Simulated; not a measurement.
# YBa2Cu3O6, PBEsol with spin-orbit coupling: a self-consistent calculation at fixed positions

Program: an electronic-structure code (development build), plane waves with its own PAW datasets. The cell matches entry 1001421 of the Crystallography Open Database, at 0.972 times its volume per atom.

## Input

Lengths are in Å, energies in eV and positions fractional. Keys for the starting density, mixing and convergence are left out.

```yaml
crystal:
  lattice:
    - [3.828842, 0.0, 0.0]
    - [0.0, 3.828842, 0.0]
    - [0.0, 0.0, 11.741122]
  atoms:
    - { symbol: "Y", position: [0.5, 0.5, 0.5] }
    - { symbol: Ba, position: [0.5, 0.5, 0.1951] }
    - { symbol: Ba, position: [0.5, 0.5, 0.8049] }
    - { symbol: Cu, position: [0.0, 0.0, 0.0] }
    - { symbol: Cu, position: [0.0, 0.0, 0.3609] }
    - { symbol: Cu, position: [0.0, 0.0, 0.6391] }
    - { symbol: O, position: [0.5, 0.0, 0.3793] }
    - { symbol: O, position: [0.0, 0.5, 0.3793] }
    - { symbol: O, position: [0.5, 0.0, 0.6207] }
    - { symbol: O, position: [0.0, 0.5, 0.6207] }
    - { symbol: O, position: [0.0, 0.0, 0.1521] }
    - { symbol: O, position: [0.0, 0.0, 0.8479] }
kpoints:
  mp_grid: { grid: [5, 5, 2], shift: [0.5, 0.5, 0.5] }
magnetization:
  noncollinear: true
  spin_orbit: true
scf:
  occupations: { method: fermi_dirac }
hamiltonian:
  pseudopotentials: { kind: paw_fr }
  xc: pbesol
basis:
  ecutwfc: 420
```

## Result

- Free energy: -38671.0944 eV per cell, -3222.5912 eV per atom (its zero depends on the PAW datasets)
- Energy extrapolated to zero smearing: -38671.0380 eV per cell
- Valence electrons: 124
- k-points at the start of the run: 6
- Spin: spinor wavefunctions, with every site's spin moment under 0.01 μB

Electrons near each atom are the smooth valence density's integral over a sphere (radii in Å: Y 1.40, Ba 1.40, Cu 1.40, O 0.95). The spheres may overlap, only waves up to 11 Å⁻¹ are summed, and the values aren't ionic charges.

| Atom | Electrons |
|---|---|
| Y 1 | 9.02 |
| Ba 2 | 7.40 |
| Ba 3 | 7.40 |
| Cu 4 | 19.29 |
| Cu 5 | 19.31 |
| Cu 6 | 19.31 |
| O 7 | 5.69 |
| O 8 | 5.69 |
| O 9 | 5.69 |
| O 10 | 5.69 |
| O 11 | 5.63 |
| O 12 | 5.63 |

Long-wave Fourier components of the smooth valence density, as its integral over the cell times exp(-iG·r), in electrons:

| h k l | d, Å | Re | Im |
|---|---|---|---|
| 0 0 1 | 11.741 | -19.7 | 0.00 |
| 0 0 2 | 5.871 | 6.18 | 0.00 |
| 0 0 3 | 3.914 | 31.4 | 0.00 |
| 0 1 0 | 3.829 | 41.2 | 0.00 |
| 1 0 0 | 3.829 | 41.2 | 0.00 |
| 0 1 1 | 3.640 | 4.73 | 0.00 |
| 0 1 -1 | 3.640 | 4.73 | 0.00 |
| 1 0 1 | 3.640 | 4.73 | 0.00 |
| 1 0 -1 | 3.640 | 4.73 | 0.00 |
| 0 1 2 | 3.207 | 6.89 | 0.00 |
| 0 1 -2 | 3.207 | 6.89 | 0.00 |
| 1 0 2 | 3.207 | 6.89 | 0.00 |
| 1 0 -2 | 3.207 | 6.89 | 0.00 |
| 0 0 4 | 2.935 | -30.6 | 0.00 |

This state isn't known to be the ground state.
